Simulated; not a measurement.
# Mn8W4, r2SCAN: a self-consistent calculation at fixed positions

Program: an electronic-structure code (development build), plane waves with its own PAW datasets. The cell is a known structure type with other elements put in, then strained and with its atoms displaced. It was generated, and needn't be a real material.

## Input

Lengths are in Å, energies in eV and positions fractional. Keys for the starting density, mixing and convergence are left out.

```yaml
crystal:
  lattice:
    - [5.137469, -0.076455, 0.03234]
    - [-2.634946, 4.408669, -0.017596]
    - [0.05249, -0.002674, 8.222519]
  atoms:
    - { symbol: Mn, position: [0.865192, 0.671419, 0.254561] }
    - { symbol: Mn, position: [0.101677, 0.772188, 0.765013] }
    - { symbol: Mn, position: [0.348443, 0.185187, 0.238907] }
    - { symbol: Mn, position: [0.111907, 0.309233, 0.764972] }
    - { symbol: Mn, position: [0.813871, 0.116296, 0.234877] }
    - { symbol: Mn, position: [0.654765, 0.826391, 0.764745] }
    - { symbol: Mn, position: [0.979551, 0.992897, 0.012703] }
    - { symbol: Mn, position: [0.034431, 0.016976, 0.485056] }
    - { symbol: W, position: [0.34865, 0.647357, 0.047845] }
    - { symbol: W, position: [0.634116, 0.34801, 0.571041] }
    - { symbol: W, position: [0.291872, 0.667466, 0.415527] }
    - { symbol: W, position: [0.678147, 0.321515, 0.942668] }
kpoints:
  mp_grid: { grid: [4, 4, 3], shift: [0.0, 0.5, 0.5] }
magnetization:
  spin_polarized: false
scf:
  occupations: { method: fermi_dirac }
  lower_state_search: "off"
hamiltonian:
  pseudopotentials: { kind: paw }
  xc: r2scan
basis:
  ecutwfc: 500
```

## Result

- Free energy: -72811.1743 eV per cell, -6067.5979 eV per atom (its zero depends on the PAW datasets)
- Energy extrapolated to zero smearing: -72810.8762 eV per cell
- Valence electrons: 176
- k-points at the start of the run: 24
- Spin: not polarised

Electrons near each atom are the smooth valence density's integral over a sphere (radii in Å: Mn 1.40, W 1.40). The spheres may overlap, only waves up to 11 Å⁻¹ are summed, and the values aren't ionic charges.

| Atom | Electrons |
|---|---|
| Mn 1 | 14.81 |
| Mn 2 | 14.68 |
| Mn 3 | 14.74 |
| Mn 4 | 14.74 |
| Mn 5 | 14.82 |
| Mn 6 | 14.69 |
| Mn 7 | 14.95 |
| Mn 8 | 14.63 |
| W 9 | 12.15 |
| W 10 | 11.98 |
| W 11 | 12.04 |
| W 12 | 12.14 |

Long-wave Fourier components of the smooth valence density, as its integral over the cell times exp(-iG·r), in electrons:

| h k l | d, Å | Re | Im |
|---|---|---|---|
| 0 0 1 | 8.222 | 7.54 | -2.78 |
| 1 -1 0 | 4.487 | 16.8 | -0.07 |
| 1 0 0 | 4.370 | 23.3 | 3.05 |
| 0 1 0 | 4.369 | 14.8 | 1.76 |
| 0 0 2 | 4.111 | -22.0 | 5.72 |
| 1 -1 1 | 3.957 | -9.14 | 4.82 |
| 1 -1 -1 | 3.920 | 8.79 | 11.8 |
| 1 0 1 | 3.876 | 1.96 | 8.75 |
| 0 1 -1 | 3.859 | 8.45 | 7.08 |
| 0 1 1 | 3.857 | -5.76 | -6.75 |
| 1 0 -1 | 3.842 | -2.49 | 2.86 |
| 1 -1 2 | 3.048 | 0.11 | -5.75 |
| 1 -1 -2 | 3.014 | 5.39 | 2.51 |
| 1 0 2 | 3.010 | -0.48 | -0.25 |

This state isn't known to be the ground state.
